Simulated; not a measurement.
# O4S, a composed functional: a self-consistent calculation at fixed positions

Program: an electronic-structure code (development build), plane waves with its own PAW datasets. The cell is a known structure type with other elements put in, at an estimated volume, with no exact symmetry. It was generated, and needn't be a real material.

## Input

Lengths are in Å, energies in eV and positions fractional. Keys for the starting density, mixing and convergence are left out.

```yaml
crystal:
  lattice:
    - [1.71832367, 2.8659166, -0.01921706]
    - [-1.6864056, 2.84748893, -0.03651212]
    - [0.02989915, -0.0556242, 5.92178302]
  atoms:
    - { symbol: O, position: [0.340329, 0.341685, 0.273618] }
    - { symbol: O, position: [0.66824, 0.7072, 0.707782] }
    - { symbol: S, position: [0.006742, 0.943459, 0.988102] }
    - { symbol: O, position: [0.355848, 0.327081, 0.648452] }
    - { symbol: O, position: [0.631297, 0.68699, 0.371453] }
kpoints:
  mp_grid: { grid: [6, 6, 3], shift: [0.5, 0.5, 0.5] }
magnetization:
  spin_polarized: false
scf:
  occupations: { method: fermi_dirac }
  lower_state_search: "off"
hamiltonian:
  pseudopotentials: { kind: paw }
  xc: { exchange: { b88: 0.81, rpbe: 0.19 }, correlation: vwn5 }
basis:
  ecutwfc: 420
```

## Result

- Free energy: -3209.0181 eV per cell, -641.8036 eV per atom (its zero depends on the PAW datasets)
- Energy extrapolated to zero smearing: -3208.9339 eV per cell
- Valence electrons: 30
- k-points at the start of the run: 54
- Spin: not polarised

Electrons near each atom are the smooth valence density's integral over a sphere (radii in Å: O 0.95, S 1.32). The spheres may overlap, only waves up to 11 Å⁻¹ are summed, and the values aren't ionic charges.

| Atom | Electrons |
|---|---|
| O 1 | 5.18 |
| O 2 | 5.21 |
| S 3 | 4.72 |
| O 4 | 5.23 |
| O 5 | 5.20 |

Long-wave Fourier components of the smooth valence density, as its integral over the cell times exp(-iG·r), in electrons:

| h k l | d, Å | Re | Im |
|---|---|---|---|
| 0 0 1 | 5.921 | -4.63 | 0.64 |
| 0 0 2 | 2.960 | -6.65 | -0.33 |
| 1 0 0 | 2.939 | -7.37 | -0.25 |
| 0 1 0 | 2.910 | -4.82 | 1.41 |
| 1 1 0 | 2.856 | -5.93 | 1.56 |
| 1 0 -1 | 2.634 | 7.80 | -0.92 |
| 1 0 1 | 2.631 | 3.97 | -0.29 |
| 0 1 -1 | 2.631 | 5.93 | -1.06 |
| 0 1 1 | 2.593 | 2.92 | 0.57 |
| 1 1 -1 | 2.592 | 4.04 | 2.09 |
| 1 1 1 | 2.553 | 5.25 | 0.10 |
| 0 1 -2 | 2.095 | 7.01 | 0.60 |
| 1 0 -2 | 2.087 | 6.86 | 0.52 |
| 1 0 2 | 2.085 | 2.01 | 0.85 |

This state isn't known to be the ground state.
